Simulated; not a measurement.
# Eu4Ga4Sn4, PBE: a self-consistent calculation at fixed positions

Program: an electronic-structure code (development build), plane waves with its own PAW datasets. The cell matches entry 4339610 of the Crystallography Open Database, at 0.979 times its volume per atom.

## Input

Lengths are in Å, energies in eV and positions fractional. Keys for the starting density, mixing and convergence are left out.

```yaml
crystal:
  lattice:
    - [4.492108, 0.0, 0.0]
    - [-2.246054, 3.890281, 0.0]
    - [0.0, 0.0, 17.938447]
  atoms:
    - { symbol: Eu, position: [0.0, 0.0, 0.0] }
    - { symbol: Eu, position: [0.0, 0.0, 0.5] }
    - { symbol: Eu, position: [0.0, 0.0, 0.25] }
    - { symbol: Eu, position: [0.0, 0.0, 0.75] }
    - { symbol: Ga, position: [0.6667, 0.3333, 0.16205] }
    - { symbol: Ga, position: [0.3334, 0.6667, 0.66205] }
    - { symbol: Ga, position: [0.6667, 0.3333, 0.33795] }
    - { symbol: Ga, position: [0.3333, 0.6666, 0.83795] }
    - { symbol: Sn, position: [0.3333, 0.6667, 0.11684] }
    - { symbol: Sn, position: [0.6666, 0.3333, 0.61684] }
    - { symbol: Sn, position: [0.3333, 0.6667, 0.38316] }
    - { symbol: Sn, position: [0.6667, 0.3334, 0.88316] }
kpoints:
  mp_grid: { grid: [5, 5, 1], shift: [0.0, 0.0, 0.0] }
magnetization:
  spin_polarized: false
scf:
  occupations: { method: fermi_dirac }
  lower_state_search: "off"
hamiltonian:
  pseudopotentials: { kind: paw }
  xc: pbe
basis:
  ecutwfc: 420
```

## Result

- Free energy: -74275.2484 eV per cell, -6189.6040 eV per atom (its zero depends on the PAW datasets)
- Energy extrapolated to zero smearing: -74273.4858 eV per cell
- Valence electrons: 176
- k-points at the start of the run: 9
- Spin: not polarised

Electrons near each atom are the smooth valence density's integral over a sphere (radii in Å: Eu 1.40, Ga 1.40, Sn 1.40). The spheres may overlap, only waves up to 11 Å⁻¹ are summed, and the values aren't ionic charges.

| Atom | Electrons |
|---|---|
| Eu 1 | 14.68 |
| Eu 2 | 14.68 |
| Eu 3 | 14.83 |
| Eu 4 | 14.83 |
| Ga 5 | 12.10 |
| Ga 6 | 12.10 |
| Ga 7 | 12.10 |
| Ga 8 | 12.10 |
| Sn 9 | 12.36 |
| Sn 10 | 12.36 |
| Sn 11 | 12.36 |
| Sn 12 | 12.36 |

Long-wave Fourier components of the smooth valence density, as its integral over the cell times exp(-iG·r), in electrons:

| h k l | d, Å | Re | Im |
|---|---|---|---|
| 0 0 2 | 8.969 | -16.9 | 0.00 |
| 0 0 4 | 4.485 | -16.8 | 0.00 |
| 0 1 0 | 3.890 | 6.29 | 0.00 |
| 1 0 0 | 3.890 | 6.29 | 0.00 |
| 1 -1 0 | 3.890 | 6.28 | 0.00 |
| 0 1 1 | 3.802 | -7.40 | -0.01 |
| 0 1 -1 | 3.802 | 7.39 | 0.01 |
| 1 0 1 | 3.802 | 7.40 | -0.01 |
| 1 0 -1 | 3.802 | -7.39 | 0.01 |
| 1 -1 1 | 3.802 | -7.40 | 0.02 |
| 1 -1 -1 | 3.802 | 7.40 | -0.02 |
| 0 1 2 | 3.569 | 6.91 | -0.01 |
| 0 1 -2 | 3.569 | 6.91 | 0.01 |
| 1 0 2 | 3.569 | 6.91 | 0.01 |

This state isn't known to be the ground state.
